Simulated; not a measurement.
# Ge4Si2, r2SCAN: a self-consistent calculation at fixed positions

Program: an electronic-structure code (development build), plane waves with its own PAW datasets. The cell is a known structure type with other elements put in, at an estimated volume. It was generated, and needn't be a real material.

## Input

Lengths are in Å, energies in eV and positions fractional. Keys for the starting density, mixing and convergence are left out.

```yaml
crystal:
  lattice:
    - [0.0, 3.867175, 0.0]
    - [3.867175, 0.0, 0.0]
    - [1.933587, 1.933587, -6.509713]
  atoms:
    - { symbol: Ge, position: [0.41, 0.41, 0.18] }
    - { symbol: Ge, position: [0.16, 0.66, 0.68] }
    - { symbol: Ge, position: [0.34, 0.84, 0.32] }
    - { symbol: Ge, position: [0.59, 0.59, 0.82] }
    - { symbol: Si, position: [0.0, 0.0, 0.0] }
    - { symbol: Si, position: [0.75, 0.25, 0.5] }
kpoints:
  mp_grid: { grid: [5, 5, 3], shift: [0.5, 0.5, 0.5] }
magnetization:
  spin_polarized: false
scf:
  occupations: { method: fermi_dirac }
  lower_state_search: "off"
hamiltonian:
  pseudopotentials: { kind: paw }
  xc: r2scan
basis:
  ecutwfc: 500
```

## Result

- Free energy: -18481.3728 eV per cell, -3080.2288 eV per atom (its zero depends on the PAW datasets)
- Energy extrapolated to zero smearing: -18481.3251 eV per cell
- Valence electrons: 64
- k-points at the start of the run: 24
- Spin: not polarised

Electrons near each atom are the smooth valence density's integral over a sphere (radii in Å: Ge 1.40, Si 1.40). The spheres may overlap, only waves up to 11 Å⁻¹ are summed, and the values aren't ionic charges.

| Atom | Electrons |
|---|---|
| Ge 1 | 13.69 |
| Ge 2 | 13.69 |
| Ge 3 | 13.69 |
| Ge 4 | 13.69 |
| Si 5 | 3.04 |
| Si 6 | 3.04 |

Long-wave Fourier components of the smooth valence density, as its integral over the cell times exp(-iG·r), in electrons:

| h k l | d, Å | Re | Im |
|---|---|---|---|
| 0 1 1 | 3.707 | -16.5 | -16.5 |
| 1 0 1 | 3.707 | -16.5 | 16.5 |
| 0 1 0 | 3.707 | -16.5 | 16.5 |
| 1 0 0 | 3.707 | -16.5 | -16.5 |
| 0 0 2 | 3.255 | -23.3 | 0.00 |
| 0 1 2 | 2.887 | 3.31 | -3.31 |
| 0 1 -1 | 2.887 | 3.30 | 3.30 |
| 1 0 2 | 2.887 | 3.31 | 3.31 |
| 1 0 -1 | 2.887 | 3.30 | -3.30 |
| 1 1 0 | 2.521 | 15.8 | 0.00 |
| 1 1 2 | 2.521 | 15.8 | 0.00 |
| 1 -1 1 | 2.521 | 15.8 | 0.00 |
| 1 -1 -1 | 2.521 | 15.8 | 0.00 |
| 0 1 3 | 2.160 | 14.9 | 14.9 |

This state isn't known to be the ground state.
